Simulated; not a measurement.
# SNa8, r2SCAN: a self-consistent calculation at fixed positions

Program: an electronic-structure code (development build), plane waves with its own PAW datasets. The system is an isolated atom, molecule or cluster in a periodic box.

## Input

Lengths are in Å, energies in eV and positions fractional. Keys for the starting density, mixing and convergence are left out.

```yaml
crystal:
  lattice:
    - [16.092668, 0.0, 0.0]
    - [0.0, 16.092668, 0.0]
    - [0.0, 0.0, 16.092668]
  atoms:
    - { symbol: S, position: [0.5, 0.5, 0.5] }
    - { symbol: Na, position: [0.36265206, 0.5, 0.382469745] }
    - { symbol: Na, position: [0.5, 0.36265206, 0.382469745] }
    - { symbol: Na, position: [0.36265206, 0.5, 0.617530255] }
    - { symbol: Na, position: [0.5, 0.36265206, 0.617530255] }
    - { symbol: Na, position: [0.5, 0.63734794, 0.382469745] }
    - { symbol: Na, position: [0.5, 0.63734794, 0.617530255] }
    - { symbol: Na, position: [0.63734794, 0.5, 0.382469745] }
    - { symbol: Na, position: [0.63734794, 0.5, 0.617530255] }
kpoints:
  mp_grid: { grid: [1, 1, 1], shift: [0.0, 0.0, 0.0] }
magnetization:
  spin_polarized: false
scf:
  occupations: { method: cold, width: 0.0136 }
  lower_state_search: "off"
hamiltonian:
  pseudopotentials: { kind: paw }
  xc: r2scan
basis:
  ecutwfc: 500
```

## Result

- Free energy: -12811.7658 eV per cell, -1423.5295 eV per atom (its zero depends on the PAW datasets)
- Energy extrapolated to zero smearing: -12811.7628 eV per cell
- Valence electrons: 78
- k-points at the start of the run: 1
- Spin: not polarised

Electrons near each atom are the smooth valence density's integral over a sphere (radii in Å: S 1.32, Na 1.40). The spheres may overlap, only waves up to 11 Å⁻¹ are summed, and the values aren't ionic charges.

| Atom | Electrons |
|---|---|
| S 1 | 5.30 |
| Na 2 | 8.18 |
| Na 3 | 8.18 |
| Na 4 | 8.18 |
| Na 5 | 8.18 |
| Na 6 | 8.18 |
| Na 7 | 8.18 |
| Na 8 | 8.18 |
| Na 9 | 8.18 |

Long-wave Fourier components of the smooth valence density, as its integral over the cell times exp(-iG·r), in electrons:

| h k l | d, Å | Re | Im |
|---|---|---|---|
| 0 0 1 | 16.093 | -58.0 | 0.00 |
| 0 1 0 | 16.093 | -64.2 | 0.00 |
| 1 0 0 | 16.093 | -64.2 | 0.00 |
| 0 1 1 | 11.379 | 48.0 | 0.00 |
| 0 1 -1 | 11.379 | 48.0 | 0.00 |
| 1 0 1 | 11.379 | 48.0 | 0.00 |
| 1 0 -1 | 11.379 | 48.0 | 0.00 |
| 1 1 0 | 11.379 | 51.1 | 0.00 |
| 1 -1 0 | 11.379 | 51.1 | 0.00 |
| 1 1 1 | 9.291 | -38.5 | 0.00 |
| 1 1 -1 | 9.291 | -38.5 | 0.00 |
| 1 -1 1 | 9.291 | -38.5 | 0.00 |
| 1 -1 -1 | 9.291 | -38.5 | 0.00 |
| 0 0 2 | 8.046 | 11.8 | 0.00 |

This state isn't known to be the ground state.
